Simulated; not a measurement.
# Ag2Pt6Lu3Zn3, PBE: a self-consistent calculation at fixed positions

Program: an electronic-structure code (development build), plane waves with its own PAW datasets. The cell is a stack of two films. It was generated, and needn't be a real material.

## Input

Lengths are in Å, energies in eV and positions fractional. Keys for the starting density, mixing and convergence are left out.

```yaml
crystal:
  lattice:
    - [3.607306, 0.003729, -0.000426]
    - [0.003729, 3.590739, 0.012943]
    - [-0.002195, 0.066656, 18.519876]
  atoms:
    - { symbol: Ag, position: [0.773224, 0.240304, 0.155199] }
    - { symbol: Ag, position: [0.749995, 0.237065, 0.393832] }
    - { symbol: Pt, position: [0.309552, 0.279255, 0.046732] }
    - { symbol: Pt, position: [0.221069, 0.254859, 0.277759] }
    - { symbol: Pt, position: [0.237669, 0.793138, 0.173035] }
    - { symbol: Pt, position: [0.338127, 0.752045, 0.403055] }
    - { symbol: Pt, position: [0.753141, 0.752911, 0.04663] }
    - { symbol: Pt, position: [0.772575, 0.740161, 0.282556] }
    - { symbol: Lu, position: [0.194081, 0.988247, 0.522944] }
    - { symbol: Lu, position: [0.18154, 0.049133, 0.690048] }
    - { symbol: Lu, position: [0.166941, 0.00685, 0.847475] }
    - { symbol: Zn, position: [0.687382, 0.552074, 0.61314] }
    - { symbol: Zn, position: [0.667939, 0.517936, 0.754318] }
    - { symbol: Zn, position: [0.673407, 0.463356, 0.944691] }
kpoints:
  mp_grid: { grid: [5, 5, 1], shift: [0.5, 0.0, 0.5] }
magnetization:
  spin_polarized: false
scf:
  occupations: { method: fermi_dirac }
  lower_state_search: "off"
hamiltonian:
  pseudopotentials: { kind: paw }
  xc: pbe
basis:
  ecutwfc: 420
```

## Result

- Free energy: -144468.7444 eV per cell, -10319.1960 eV per atom (its zero depends on the PAW datasets)
- Energy extrapolated to zero smearing: -144468.5928 eV per cell
- Valence electrons: 257
- k-points at the start of the run: 13
- Spin: not polarised

Electrons near each atom are the smooth valence density's integral over a sphere (radii in Å: Ag 1.40, Pt 1.40, Lu 1.40, Zn 1.40). The spheres may overlap, only waves up to 11 Å⁻¹ are summed, and the values aren't ionic charges.

| Atom | Electrons |
|---|---|
| Ag 1 | 18.72 |
| Ag 2 | 18.73 |
| Pt 3 | 17.41 |
| Pt 4 | 17.44 |
| Pt 5 | 17.36 |
| Pt 6 | 17.42 |
| Pt 7 | 17.53 |
| Pt 8 | 17.43 |
| Lu 9 | 23.06 |
| Lu 10 | 23.05 |
| Lu 11 | 22.86 |
| Zn 12 | 11.42 |
| Zn 13 | 11.48 |
| Zn 14 | 11.78 |

Long-wave Fourier components of the smooth valence density, as its integral over the cell times exp(-iG·r), in electrons:

| h k l | d, Å | Re | Im |
|---|---|---|---|
| 0 0 1 | 18.520 | -0.07 | -27.8 |
| 0 0 2 | 9.260 | -13.0 | -7.57 |
| 0 0 3 | 6.173 | 4.72 | -17.0 |
| 0 0 4 | 4.630 | -4.49 | -3.26 |
| 0 0 5 | 3.704 | -2.90 | -12.6 |
| 1 0 0 | 3.607 | 7.44 | -20.5 |
| 0 1 0 | 3.591 | 30.9 | -6.58 |
| 1 0 -1 | 3.541 | -21.9 | 9.92 |
| 1 0 1 | 3.541 | 15.5 | 22.0 |
| 0 1 1 | 3.530 | -16.1 | 8.31 |
| 0 1 -1 | 3.520 | -18.0 | -19.5 |
| 1 0 -2 | 3.361 | -12.4 | 5.63 |
| 1 0 2 | 3.361 | -12.3 | 0.11 |
| 0 1 2 | 3.356 | -3.22 | 4.30 |

This state isn't known to be the ground state.
